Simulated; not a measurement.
# Na2Ge2Cl2, PBE: a self-consistent calculation at fixed positions

Program: an electronic-structure code (development build), plane waves with its own PAW datasets. The cell is a known structure type with other elements put in, then strained and with its atoms displaced. It was generated, and needn't be a real material.

## Input

Lengths are in Å, energies in eV and positions fractional. Keys for the starting density, mixing and convergence are left out.

```yaml
crystal:
  lattice:
    - [4.528915, 0.000384, 0.010265]
    - [0.000384, 4.546979, -0.017839]
    - [0.018308, -0.031818, 8.069032]
  atoms:
    - { symbol: Na, position: [0.228549, 0.23763, 0.609624] }
    - { symbol: Na, position: [0.727089, 0.750042, 0.37714] }
    - { symbol: Ge, position: [0.276106, 0.268219, 0.203154] }
    - { symbol: Ge, position: [0.75452, 0.764563, 0.767321] }
    - { symbol: Cl, position: [0.750266, 0.282127, 0.993106] }
    - { symbol: Cl, position: [0.243887, 0.76005, 0.998282] }
kpoints:
  mp_grid: { grid: [4, 4, 3], shift: [0.0, 0.5, 0.0] }
magnetization:
  spin_polarized: false
scf:
  occupations: { method: fermi_dirac }
  lower_state_search: "off"
hamiltonian:
  pseudopotentials: { kind: paw }
  xc: pbe
basis:
  ecutwfc: 420
```

## Result

- Free energy: -13721.7162 eV per cell, -2286.9527 eV per atom (its zero depends on the PAW datasets)
- Energy extrapolated to zero smearing: -13721.6689 eV per cell
- Valence electrons: 60
- k-points at the start of the run: 24
- Spin: not polarised

Electrons near each atom are the smooth valence density's integral over a sphere (radii in Å: Na 1.40, Ge 1.40, Cl 1.28). The spheres may overlap, only waves up to 11 Å⁻¹ are summed, and the values aren't ionic charges.

| Atom | Electrons |
|---|---|
| Na 1 | 8.20 |
| Na 2 | 8.22 |
| Ge 3 | 12.35 |
| Ge 4 | 12.35 |
| Cl 5 | 6.14 |
| Cl 6 | 6.14 |

Long-wave Fourier components of the smooth valence density, as its integral over the cell times exp(-iG·r), in electrons:

| h k l | d, Å | Re | Im |
|---|---|---|---|
| 0 0 1 | 8.069 | 5.40 | 0.34 |
| 0 1 0 | 4.547 | -0.38 | 0.17 |
| 1 0 0 | 4.529 | -1.42 | 0.16 |
| 0 0 2 | 4.034 | -8.70 | -3.11 |
| 0 1 -1 | 3.975 | 10.0 | -4.00 |
| 1 0 1 | 3.957 | -12.0 | 1.84 |
| 0 1 1 | 3.948 | -12.7 | 1.03 |
| 1 0 -1 | 3.942 | 11.4 | -4.88 |
| 1 1 0 | 3.209 | -25.0 | 0.62 |
| 1 -1 0 | 3.208 | 25.6 | 0.35 |
| 0 1 -2 | 3.030 | 19.9 | -2.63 |
| 1 0 2 | 3.019 | -19.2 | -3.51 |
| 0 1 2 | 3.006 | -20.5 | -2.16 |
| 1 0 -2 | 3.006 | 21.8 | -1.61 |

This state isn't known to be the ground state.
